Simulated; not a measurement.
# Eu2V2, a composed functional: a self-consistent calculation at fixed positions

Program: an electronic-structure code (development build), plane waves with its own PAW datasets. The cell is a known structure type with other elements put in, at an estimated volume. It was generated, and needn't be a real material.

## Input

Lengths are in Å, energies in eV and positions fractional. Keys for the starting density, mixing and convergence are left out.

```yaml
crystal:
  lattice:
    - [5.199426, 0.0, 0.0]
    - [0.0, 3.223364, 0.0]
    - [0.0, 0.0, 5.618697]
  atoms:
    - { symbol: Eu, position: [0.25, 0.5, 0.667] }
    - { symbol: Eu, position: [0.75, 0.5, 0.333] }
    - { symbol: V, position: [0.25, 0.0, 0.167] }
    - { symbol: V, position: [0.75, 0.0, 0.833] }
kpoints:
  mp_grid: { grid: [4, 6, 3], shift: [0.0, 0.0, 0.0] }
magnetization:
  spin_polarized: false
scf:
  occupations: { method: fermi_dirac }
  lower_state_search: "off"
hamiltonian:
  pseudopotentials: { kind: paw }
  xc:
    exchange: { pbe: { weight: 1.0, kappa: 0.636, mu: 0.2739 } }
    correlation: lda
basis:
  ecutwfc: 420
```

## Result

- Free energy: -23669.3281 eV per cell, -5917.3320 eV per atom (its zero depends on the PAW datasets)
- Energy extrapolated to zero smearing: -23668.8593 eV per cell
- Valence electrons: 60
- k-points at the start of the run: 24
- Spin: not polarised

Electrons near each atom are the smooth valence density's integral over a sphere (radii in Å: Eu 1.40, V 1.40). The spheres may overlap, only waves up to 11 Å⁻¹ are summed, and the values aren't ionic charges.

| Atom | Electrons |
|---|---|
| Eu 1 | 14.94 |
| Eu 2 | 14.94 |
| V 3 | 11.88 |
| V 4 | 11.88 |

Long-wave Fourier components of the smooth valence density, as its integral over the cell times exp(-iG·r), in electrons:

| h k l | d, Å | Re | Im |
|---|---|---|---|
| 0 0 1 | 5.619 | -2.78 | 0.00 |
| 1 0 1 | 3.816 | 3.27 | 0.00 |
| 1 0 -1 | 3.816 | -3.27 | 0.00 |
| 0 1 0 | 3.223 | -2.97 | 0.00 |
| 0 0 2 | 2.809 | -17.1 | 0.00 |
| 0 1 1 | 2.796 | 16.9 | 0.00 |
| 0 1 -1 | 2.796 | 16.9 | 0.00 |
| 2 0 0 | 2.600 | -31.5 | 0.00 |
| 1 0 2 | 2.472 | -25.8 | 0.00 |
| 1 0 -2 | 2.472 | 25.8 | 0.00 |
| 1 1 1 | 2.462 | -25.9 | 0.00 |
| 1 1 -1 | 2.462 | 25.9 | 0.00 |
| 1 -1 1 | 2.462 | -25.9 | 0.00 |
| 1 -1 -1 | 2.462 | 25.9 | 0.00 |

This state isn't known to be the ground state.
